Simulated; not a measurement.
# Si4Nb4Ir4, LDA: a self-consistent calculation at fixed positions

Program: an electronic-structure code (development build), plane waves with its own PAW datasets. The cell matches entry 7222610 of the Crystallography Open Database, at 1.026 times its volume per atom.

## Input

Lengths are in Å, energies in eV and positions fractional. Keys for the starting density, mixing and convergence are left out.

```yaml
crystal:
  lattice:
    - [6.46784734, 0.0, 0.0]
    - [0.0, 3.82743417, 0.0]
    - [0.0, 0.0, 7.33958007]
  atoms:
    - { symbol: Si, position: [0.7296, 0.25, 0.3745] }
    - { symbol: Si, position: [0.7704, 0.75, 0.8745] }
    - { symbol: Si, position: [0.2296, 0.25, 0.1255] }
    - { symbol: Si, position: [0.2704, 0.75, 0.6255] }
    - { symbol: Nb, position: [0.976, 0.25, 0.6723] }
    - { symbol: Nb, position: [0.524, 0.75, 0.1723] }
    - { symbol: Nb, position: [0.476, 0.25, 0.8277] }
    - { symbol: Nb, position: [0.024, 0.75, 0.3277] }
    - { symbol: Ir, position: [0.35432, 0.25, 0.43691] }
    - { symbol: Ir, position: [0.14568, 0.75, 0.93691] }
    - { symbol: Ir, position: [0.85432, 0.25, 0.06309] }
    - { symbol: Ir, position: [0.64568, 0.75, 0.56309] }
kpoints:
  mp_grid: { grid: [3, 5, 3], shift: [0.5, 0.5, 0.0] }
magnetization:
  spin_polarized: false
scf:
  occupations: { method: fermi_dirac, width: 0.049 }
  lower_state_search: "off"
hamiltonian:
  pseudopotentials: { kind: paw }
  xc: lda
basis:
  ecutwfc: 420
```

## Result

- Free energy: -66869.0086 eV per cell, -5572.4174 eV per atom (its zero depends on the PAW datasets)
- Energy extrapolated to zero smearing: -66868.9945 eV per cell
- Valence electrons: 136
- k-points at the start of the run: 12
- Spin: not polarised

Electrons near each atom are the smooth valence density's integral over a sphere (radii in Å: Si 1.40, Nb 1.40, Ir 1.40). The spheres may overlap, only waves up to 11 Å⁻¹ are summed, and the values aren't ionic charges.

| Atom | Electrons |
|---|---|
| Si 1 | 4.13 |
| Si 2 | 4.13 |
| Si 3 | 4.13 |
| Si 4 | 4.13 |
| Nb 5 | 11.32 |
| Nb 6 | 11.32 |
| Nb 7 | 11.32 |
| Nb 8 | 11.32 |
| Ir 9 | 16.32 |
| Ir 10 | 16.32 |
| Ir 11 | 16.32 |
| Ir 12 | 16.32 |

Long-wave Fourier components of the smooth valence density, as its integral over the cell times exp(-iG·r), in electrons:

| h k l | d, Å | Re | Im |
|---|---|---|---|
| 1 0 1 | 4.853 | 13.3 | 0.00 |
| 1 0 -1 | 4.853 | 13.3 | 0.00 |
| 0 0 2 | 3.670 | 14.7 | 0.00 |
| 0 1 1 | 3.394 | 5.67 | 0.00 |
| 0 1 -1 | 3.394 | -5.67 | 0.00 |
| 2 0 0 | 3.234 | 11.7 | 0.00 |
| 1 0 2 | 3.192 | 22.4 | 0.00 |
| 1 0 -2 | 3.192 | -22.4 | 0.00 |
| 1 1 1 | 3.005 | 24.2 | 0.00 |
| 1 1 -1 | 3.005 | 24.2 | 0.00 |
| 1 -1 1 | 3.005 | -24.2 | 0.00 |
| 1 -1 -1 | 3.005 | -24.2 | 0.00 |
| 2 0 1 | 2.959 | 6.96 | 0.00 |
| 2 0 -1 | 2.959 | -6.96 | 0.00 |

This state isn't known to be the ground state.
